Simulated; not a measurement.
# Co10Dy2, PBE: a self-consistent calculation at fixed positions

Program: an electronic-structure code (development build), plane waves with its own PAW datasets. The cell matches entry 2311044 of the Crystallography Open Database, at 0.979 times its volume per atom.

## Input

Lengths are in Å, energies in eV and positions fractional. Keys for the starting density, mixing and convergence are left out.

```yaml
crystal:
  lattice:
    - [2.44593798, 4.23648771, 0.0]
    - [7.33781393, -4.23648771, 0.0]
    - [0.0, 0.0, 3.96037379]
  atoms:
    - { symbol: Co, position: [0.0, 0.3333, 0.0] }
    - { symbol: Co, position: [0.5, 0.8333, 0.0] }
    - { symbol: Co, position: [0.49995, 0.16665, 0.0] }
    - { symbol: Co, position: [0.99995, 0.66665, 0.0] }
    - { symbol: Co, position: [0.25, 0.25, 0.5] }
    - { symbol: Co, position: [0.75, 0.75, 0.5] }
    - { symbol: Co, position: [0.0, 0.5, 0.5] }
    - { symbol: Co, position: [0.5, 0.0, 0.5] }
    - { symbol: Co, position: [0.25, 0.75, 0.5] }
    - { symbol: Co, position: [0.75, 0.25, 0.5] }
    - { symbol: Dy, position: [0.0, 0.0, 0.0] }
    - { symbol: Dy, position: [0.5, 0.5, 0.0] }
kpoints:
  mp_grid: { grid: [4, 2, 5], shift: [0.5, 0.5, 0.5] }
magnetization:
  spin_polarized: true
scf:
  occupations: { method: fermi_dirac, width: 0.0302 }
hamiltonian:
  pseudopotentials: { kind: paw }
  xc: pbe
basis:
  ecutwfc: 420
```

## Result

- Free energy: -72473.2647 eV per cell, -6039.4387 eV per atom (its zero depends on the PAW datasets)
- Energy extrapolated to zero smearing: -72473.2324 eV per cell
- Valence electrons: 210
- k-points at the start of the run: 20 (the crystal's symmetry wasn't imposed)
- Spin: collinear

Electrons near each atom are the smooth valence density's integral over a sphere (radii in Å: Co 1.39, Dy 1.40). The spheres may overlap, only waves up to 11 Å⁻¹ are summed, and the values aren't ionic charges. The spin moments are the program's own, from other spheres that don't overlap.

| Atom | Electrons | Spin moment, μB |
|---|---|---|
| Co 1 | 16.94 | 1.56 |
| Co 2 | 16.94 | 1.57 |
| Co 3 | 16.94 | 1.57 |
| Co 4 | 16.94 | 1.56 |
| Co 5 | 16.96 | 1.56 |
| Co 6 | 16.96 | 1.56 |
| Co 7 | 16.96 | 1.56 |
| Co 8 | 16.96 | 1.56 |
| Co 9 | 16.96 | 1.56 |
| Co 10 | 16.96 | 1.56 |
| Dy 11 | 17.91 | 4.64 |
| Dy 12 | 17.91 | 4.64 |

Long-wave Fourier components of the smooth valence density, as its integral over the cell times exp(-iG·r), in electrons:

| h k l | d, Å | Re | Im |
|---|---|---|---|
| 1 1 0 | 4.237 | -27.1 | -0.01 |
| 0 2 0 | 4.237 | -27.1 | -0.01 |
| 1 -1 0 | 4.237 | -27.1 | 0.00 |
| 0 0 1 | 3.960 | 1.54 | 0.00 |
| 1 1 1 | 2.893 | 24.5 | -0.01 |
| 1 1 -1 | 2.893 | 24.5 | -0.01 |
| 0 2 1 | 2.893 | 24.5 | -0.01 |
| 0 2 -1 | 2.893 | 24.5 | -0.01 |
| 1 -1 1 | 2.893 | 24.5 | 0.00 |
| 1 -1 -1 | 2.893 | 24.5 | 0.00 |
| 1 3 0 | 2.446 | 43.4 | 0.03 |
| 2 0 0 | 2.446 | 43.4 | 0.01 |
| 1 -3 0 | 2.446 | 43.4 | -0.01 |
| 2 2 0 | 2.118 | 58.2 | -0.01 |

This state isn't known to be the ground state. An open f shell has many self-consistent states, and a run often ends in a higher one.
